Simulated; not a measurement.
# Mo4Se4, BLYP: a self-consistent calculation at fixed positions

Program: an electronic-structure code (development build), plane waves with its own PAW datasets. The cell is a known structure type with other elements put in, at an estimated volume. It was generated, and needn't be a real material.

## Input

Lengths are in Å, energies in eV and positions fractional. Keys for the starting density, mixing and convergence are left out.

```yaml
crystal:
  lattice:
    - [6.033423, 0.0, 0.0]
    - [0.0, 5.610024, 0.0]
    - [0.0, 0.0, 3.570016]
  atoms:
    - { symbol: Mo, position: [0.189, 0.002, 0.25] }
    - { symbol: Mo, position: [0.811, 0.998, 0.75] }
    - { symbol: Mo, position: [0.689, 0.498, 0.75] }
    - { symbol: Mo, position: [0.311, 0.502, 0.25] }
    - { symbol: Se, position: [0.572, 0.231, 0.25] }
    - { symbol: Se, position: [0.428, 0.769, 0.75] }
    - { symbol: Se, position: [0.072, 0.269, 0.75] }
    - { symbol: Se, position: [0.928, 0.731, 0.25] }
kpoints:
  mp_grid: { grid: [3, 3, 5], shift: [0.0, 0.5, 0.5] }
magnetization:
  spin_polarized: false
scf:
  occupations: { method: fermi_dirac }
  lower_state_search: "off"
hamiltonian:
  pseudopotentials: { kind: paw }
  xc: blyp
basis:
  ecutwfc: 420
```

## Result

- Free energy: -41791.1800 eV per cell, -5223.8975 eV per atom (its zero depends on the PAW datasets)
- Energy extrapolated to zero smearing: -41791.0549 eV per cell
- Valence electrons: 120
- k-points at the start of the run: 12
- Spin: not polarised

Electrons near each atom are the smooth valence density's integral over a sphere (radii in Å: Mo 1.40, Se 1.40). The spheres may overlap, only waves up to 11 Å⁻¹ are summed, and the values aren't ionic charges.

| Atom | Electrons |
|---|---|
| Mo 1 | 13.34 |
| Mo 2 | 13.34 |
| Mo 3 | 13.34 |
| Mo 4 | 13.34 |
| Se 5 | 15.92 |
| Se 6 | 15.92 |
| Se 7 | 15.92 |
| Se 8 | 15.92 |

Long-wave Fourier components of the smooth valence density, as its integral over the cell times exp(-iG·r), in electrons:

| h k l | d, Å | Re | Im |
|---|---|---|---|
| 1 1 0 | 4.108 | 9.70 | 0.00 |
| 1 -1 0 | 4.108 | 9.70 | 0.00 |
| 1 0 1 | 3.072 | -10.4 | 0.00 |
| 1 0 -1 | 3.072 | 10.4 | 0.00 |
| 2 0 0 | 3.017 | 4.57 | 0.00 |
| 0 2 0 | 2.805 | -11.5 | 0.00 |
| 1 1 1 | 2.695 | 36.1 | 0.00 |
| 1 1 -1 | 2.695 | -36.1 | 0.00 |
| 1 -1 1 | 2.695 | -36.1 | 0.00 |
| 1 -1 -1 | 2.695 | 36.1 | 0.00 |
| 2 1 0 | 2.657 | -31.5 | 0.00 |
| 2 -1 0 | 2.657 | 31.5 | 0.00 |
| 1 2 0 | 2.544 | 3.38 | 0.00 |
| 1 -2 0 | 2.544 | -3.38 | 0.00 |

This state isn't known to be the ground state.
